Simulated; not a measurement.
# SiNC2AlH10, a composed functional: a self-consistent calculation at fixed positions

Program: an electronic-structure code (development build), plane waves with its own PAW datasets. The system is an isolated atom, molecule or cluster in a periodic box.

## Input

Lengths are in Å, energies in eV and positions fractional. Keys for the starting density, mixing and convergence are left out.

```yaml
crystal:
  lattice:
    - [11.989903, 0.0, 0.0]
    - [0.0, 14.756635, 0.0]
    - [0.0, 0.0, 11.343191]
  atoms:
    - { symbol: Si, position: [0.415020363, 0.637643816, 0.496084119] }
    - { symbol: "N", position: [0.552263136, 0.58940548, 0.542914381] }
    - { symbol: C, position: [0.54290124, 0.499513993, 0.587307846] }
    - { symbol: Al, position: [0.555412708, 0.416045451, 0.45024778] }
    - { symbol: C, position: [0.433037176, 0.326541949, 0.420641355] }
    - { symbol: H, position: [0.41179819, 0.728486788, 0.527927458] }
    - { symbol: H, position: [0.334166292, 0.585648889, 0.559892022] }
    - { symbol: H, position: [0.402440189, 0.628166577, 0.370885738] }
    - { symbol: H, position: [0.579426475, 0.628747099, 0.611578668] }
    - { symbol: H, position: [0.605953791, 0.490168525, 0.646781795] }
    - { symbol: H, position: [0.465454233, 0.491178835, 0.632695273] }
    - { symbol: H, position: [0.665833708, 0.401322299, 0.384629809] }
    - { symbol: H, position: [0.381384962, 0.318380782, 0.497244071] }
    - { symbol: H, position: [0.376908704, 0.358045865, 0.353218205] }
    - { symbol: H, position: [0.462519377, 0.271513212, 0.384255575] }
kpoints:
  mp_grid: { grid: [1, 1, 1], shift: [0.0, 0.0, 0.0] }
magnetization:
  spin_polarized: false
scf:
  occupations: { method: gaussian, width: 0.1863 }
  lower_state_search: "off"
hamiltonian:
  pseudopotentials: { kind: paw }
  xc: { exchange: r2scan, correlation: pbesol }
basis:
  ecutwfc: 500
```

## Result

- Free energy: -2236.2682 eV per cell, -149.0845 eV per atom (its zero depends on the PAW datasets)
- Energy extrapolated to zero smearing: -2236.2682 eV per cell
- Valence electrons: 30
- k-points at the start of the run: 1
- Spin: not polarised

Electrons near each atom are the smooth valence density's integral over a sphere (radii in Å: Si 1.40, N 1.02, C 1.06, Al 1.40, H 0.66). The spheres may overlap, only waves up to 11 Å⁻¹ are summed, and the values aren't ionic charges.

| Atom | Electrons |
|---|---|
| Si 1 | 4.33 |
| N 2 | 5.42 |
| C 3 | 4.78 |
| Al 4 | 2.49 |
| C 5 | 4.59 |
| H 6 | 0.80 |
| H 7 | 0.77 |
| H 8 | 0.77 |
| H 9 | 0.97 |
| H 10 | 0.98 |
| H 11 | 0.93 |
| H 12 | 0.72 |
| H 13 | 0.89 |
| H 14 | 0.84 |
| H 15 | 1.03 |

Long-wave Fourier components of the smooth valence density, as its integral over the cell times exp(-iG·r), in electrons:

| h k l | d, Å | Re | Im |
|---|---|---|---|
| 0 1 0 | 14.757 | -21.0 | 0.13 |
| 1 0 0 | 11.990 | -25.1 | -1.66 |
| 0 0 1 | 11.343 | -25.1 | 0.31 |
| 1 1 0 | 9.306 | 17.3 | -0.93 |
| 1 -1 0 | 9.306 | 17.9 | -0.60 |
| 0 1 1 | 8.993 | 13.1 | -2.91 |
| 0 1 -1 | 8.993 | 21.9 | 1.30 |
| 1 0 1 | 8.240 | 19.0 | 0.80 |
| 1 0 -1 | 8.240 | 23.1 | 2.29 |
| 0 2 0 | 7.378 | 4.12 | -2.32 |
| 1 1 1 | 7.194 | -9.57 | 3.78 |
| 1 1 -1 | 7.194 | -19.5 | -1.30 |
| 1 -1 1 | 7.194 | -17.2 | 1.80 |
| 1 -1 -1 | 7.194 | -12.6 | -2.08 |

This state isn't known to be the ground state.
